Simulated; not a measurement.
# H3Y3Ge2Rh, a composed functional: a self-consistent calculation at fixed positions

Program: an electronic-structure code (development build), plane waves with its own PAW datasets. The cell is a known structure type with other elements put in, at an estimated volume. It was generated, and needn't be a real material.

## Input

Lengths are in Å, energies in eV and positions fractional. Keys for the starting density, mixing and convergence are left out.

```yaml
crystal:
  lattice:
    - [3.312541, 5.737489, 0.0]
    - [-3.312541, 5.737489, 0.0]
    - [0.0, 0.0, 3.963264]
  atoms:
    - { symbol: H, position: [0.2268, 0.7732, 0.5] }
    - { symbol: H, position: [0.7732, 0.0, 0.5] }
    - { symbol: H, position: [0.0, 0.2268, 0.5] }
    - { symbol: "Y", position: [0.5963, 0.4037, 0.0] }
    - { symbol: "Y", position: [0.4037, 0.0, 0.0] }
    - { symbol: "Y", position: [0.0, 0.5963, 0.0] }
    - { symbol: Ge, position: [0.33333, 0.33334, 0.5] }
    - { symbol: Ge, position: [0.66667, 0.66666, 0.5] }
    - { symbol: Rh, position: [0.0, 0.0, 0.0] }
kpoints:
  mp_grid: { grid: [3, 3, 5], shift: [0.0, 0.0, 0.5] }
magnetization:
  spin_polarized: false
scf:
  occupations: { method: methfessel_paxton, width: 0.0207 }
  lower_state_search: "off"
hamiltonian:
  pseudopotentials: { kind: paw }
  xc: { exchange: slater, correlation: none }
basis:
  ecutwfc: 420
```

## Result

- Free energy: -25425.1032 eV per cell, -2825.0115 eV per atom (its zero depends on the PAW datasets)
- Energy extrapolated to zero smearing: -25425.1032 eV per cell
- Valence electrons: 81
- k-points at the start of the run: 9
- Spin: not polarised

Electrons near each atom are the smooth valence density's integral over a sphere (radii in Å: H 0.66, Y 1.40, Ge 1.40, Rh 1.40). The spheres may overlap, only waves up to 11 Å⁻¹ are summed, and the values aren't ionic charges.

| Atom | Electrons |
|---|---|
| H 1 | 0.44 |
| H 2 | 0.44 |
| H 3 | 0.44 |
| Y 4 | 9.01 |
| Y 5 | 9.01 |
| Y 6 | 9.01 |
| Ge 7 | 13.17 |
| Ge 8 | 13.17 |
| Rh 9 | 16.12 |

Long-wave Fourier components of the smooth valence density, as its integral over the cell times exp(-iG·r), in electrons:

| h k l | d, Å | Re | Im |
|---|---|---|---|
| 0 1 0 | 5.737 | -2.07 | 0.00 |
| 1 0 0 | 5.737 | -2.07 | 0.00 |
| 1 1 0 | 5.737 | -2.07 | 0.00 |
| 0 0 1 | 3.963 | 8.78 | 0.00 |
| 1 -1 0 | 3.312 | 24.2 | -11.1 |
| 1 2 0 | 3.312 | 24.2 | -11.1 |
| 2 1 0 | 3.312 | 24.2 | 11.1 |
| 0 1 1 | 3.261 | 17.0 | 0.00 |
| 0 1 -1 | 3.261 | 17.0 | 0.00 |
| 1 0 1 | 3.261 | 17.0 | 0.00 |
| 1 0 -1 | 3.261 | 17.0 | 0.00 |
| 1 1 1 | 3.261 | 17.0 | 0.00 |
| 1 1 -1 | 3.261 | 17.0 | 0.00 |
| 0 2 0 | 2.869 | 8.75 | 0.00 |

This state isn't known to be the ground state.
